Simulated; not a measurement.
# Ag2I2, a composed functional: a self-consistent calculation at fixed positions

Program: an electronic-structure code (development build), plane waves with its own PAW datasets. The cell is strained, with displaced atoms. It was generated, and needn't be a real material.

## Input

Lengths are in Å, energies in eV and positions fractional. Keys for the starting density, mixing and convergence are left out.

```yaml
crystal:
  lattice:
    - [4.511435, -0.004377, -0.008441]
    - [-2.259508, 3.891685, -0.029442]
    - [-0.013812, -0.0636, 7.416968]
  atoms:
    - { symbol: Ag, position: [0.343926, 0.698427, 0.982114] }
    - { symbol: Ag, position: [0.687818, 0.255968, 0.531818] }
    - { symbol: I, position: [0.359231, 0.690044, 0.388917] }
    - { symbol: I, position: [0.659347, 0.283672, 0.898675] }
kpoints:
  mp_grid: { grid: [5, 5, 3], shift: [0.0, 0.5, 0.5] }
magnetization:
  spin_polarized: false
scf:
  occupations: { method: fermi_dirac }
  lower_state_search: "off"
hamiltonian:
  pseudopotentials: { kind: paw }
  xc: { exchange: slater, correlation: none }
basis:
  ecutwfc: 420
```

## Result

- Free energy: -29106.7252 eV per cell, -7276.6813 eV per atom (its zero depends on the PAW datasets)
- Energy extrapolated to zero smearing: -29106.7252 eV per cell
- Valence electrons: 72
- k-points at the start of the run: 38
- Spin: not polarised

Electrons near each atom are the smooth valence density's integral over a sphere (radii in Å: Ag 1.40, I 1.40). The spheres may overlap, only waves up to 11 Å⁻¹ are summed, and the values aren't ionic charges.

| Atom | Electrons |
|---|---|
| Ag 1 | 18.17 |
| Ag 2 | 18.12 |
| I 3 | 15.14 |
| I 4 | 15.22 |

Long-wave Fourier components of the smooth valence density, as its integral over the cell times exp(-iG·r), in electrons:

| h k l | d, Å | Re | Im |
|---|---|---|---|
| 0 0 1 | 7.416 | 0.77 | 4.69 |
| 1 -1 0 | 3.906 | -36.9 | 7.60 |
| 1 0 0 | 3.899 | -28.0 | 2.19 |
| 0 1 0 | 3.889 | -12.2 | -1.30 |
| 0 0 2 | 3.708 | 32.6 | 20.5 |
| 0 1 -1 | 3.469 | -17.1 | 9.00 |
| 1 0 -1 | 3.468 | 10.6 | -8.65 |
| 1 -1 1 | 3.464 | 12.6 | -2.14 |
| 1 -1 -1 | 3.448 | -9.19 | 7.21 |
| 1 0 1 | 3.434 | -14.3 | -10.5 |
| 0 1 1 | 3.420 | 11.8 | 10.3 |
| 0 1 -2 | 2.707 | 1.72 | 4.75 |
| 1 0 -2 | 2.703 | -18.7 | 11.7 |
| 1 -1 2 | 2.696 | -24.9 | -4.03 |

This state isn't known to be the ground state.
